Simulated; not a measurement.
# In4Na, PBE0: a self-consistent calculation at fixed positions

Program: an electronic-structure code (development build), plane waves with its own PAW datasets. The cell is a known structure type with other elements put in, then strained and with its atoms displaced. It was generated, and needn't be a real material.

## Input

Lengths are in Å, energies in eV and positions fractional. Keys for the starting density, mixing and convergence are left out.

```yaml
crystal:
  lattice:
    - [0.143967, 4.495004, -0.029852]
    - [4.583704, 0.143967, -0.053326]
    - [2.434886, 2.35926, -6.077855]
  atoms:
    - { symbol: In, position: [0.748192, 0.27263, 0.463737] }
    - { symbol: In, position: [0.280301, 0.804886, 0.457947] }
    - { symbol: Na, position: [0.050963, 0.076468, 0.966942] }
    - { symbol: In, position: [0.343254, 0.393471, 0.220317] }
    - { symbol: In, position: [0.637426, 0.593015, 0.793682] }
kpoints:
  mp_grid: { grid: [3, 3, 2], shift: [0, 0, 0] }
magnetization:
  spin_polarized: false
scf:
  occupations: { method: gaussian, width: 0.173 }
hamiltonian:
  pseudopotentials: { kind: paw }
  xc: pbe0
basis:
  ecutwfc: 420
```

## Result

The hybrid ran on the mesh above. Its free energy and density were then corrected to a 4×4×3 mesh, by adding the change that a PBE run showed between the two meshes.

- Free energy: -23890.0671 eV per cell, -4778.0134 eV per atom (its zero depends on the PAW datasets)
- Valence electrons: 61
- k-points at the start of the run: 10
- Spin: not polarised

Electrons near each atom are the smooth valence density's integral over a sphere (radii in Å: In 1.40, Na 1.40). The spheres may overlap, only waves up to 11 Å⁻¹ are summed, and the values aren't ionic charges.

| Atom | Electrons |
|---|---|
| In 1 | 11.58 |
| In 2 | 11.57 |
| Na 3 | 8.23 |
| In 4 | 11.82 |
| In 5 | 11.55 |

Long-wave Fourier components of the smooth valence density, as its integral over the cell times exp(-iG·r), in electrons:

| h k l | d, Å | Re | Im |
|---|---|---|---|
| 0 0 1 | 6.035 | -8.54 | -3.94 |
| 0 1 1 | 4.311 | -9.13 | -2.00 |
| 0 1 0 | 4.247 | -7.16 | -4.60 |
| 1 0 1 | 4.223 | -8.69 | -0.89 |
| 1 0 0 | 4.190 | -6.41 | -2.89 |
| 1 1 1 | 3.310 | 5.61 | -1.50 |
| 1 -1 0 | 3.107 | 6.06 | -1.07 |
| 0 1 2 | 3.056 | 14.8 | -0.48 |
| 0 0 2 | 3.017 | 5.83 | 11.0 |
| 1 0 2 | 3.014 | 8.50 | 0.19 |
| 0 1 -1 | 2.988 | 9.31 | -2.87 |
| 1 0 -1 | 2.978 | 16.9 | -2.94 |
| 1 1 2 | 2.934 | 26.9 | -0.09 |
| 1 1 0 | 2.872 | 18.2 | -9.26 |

This state isn't known to be the ground state.
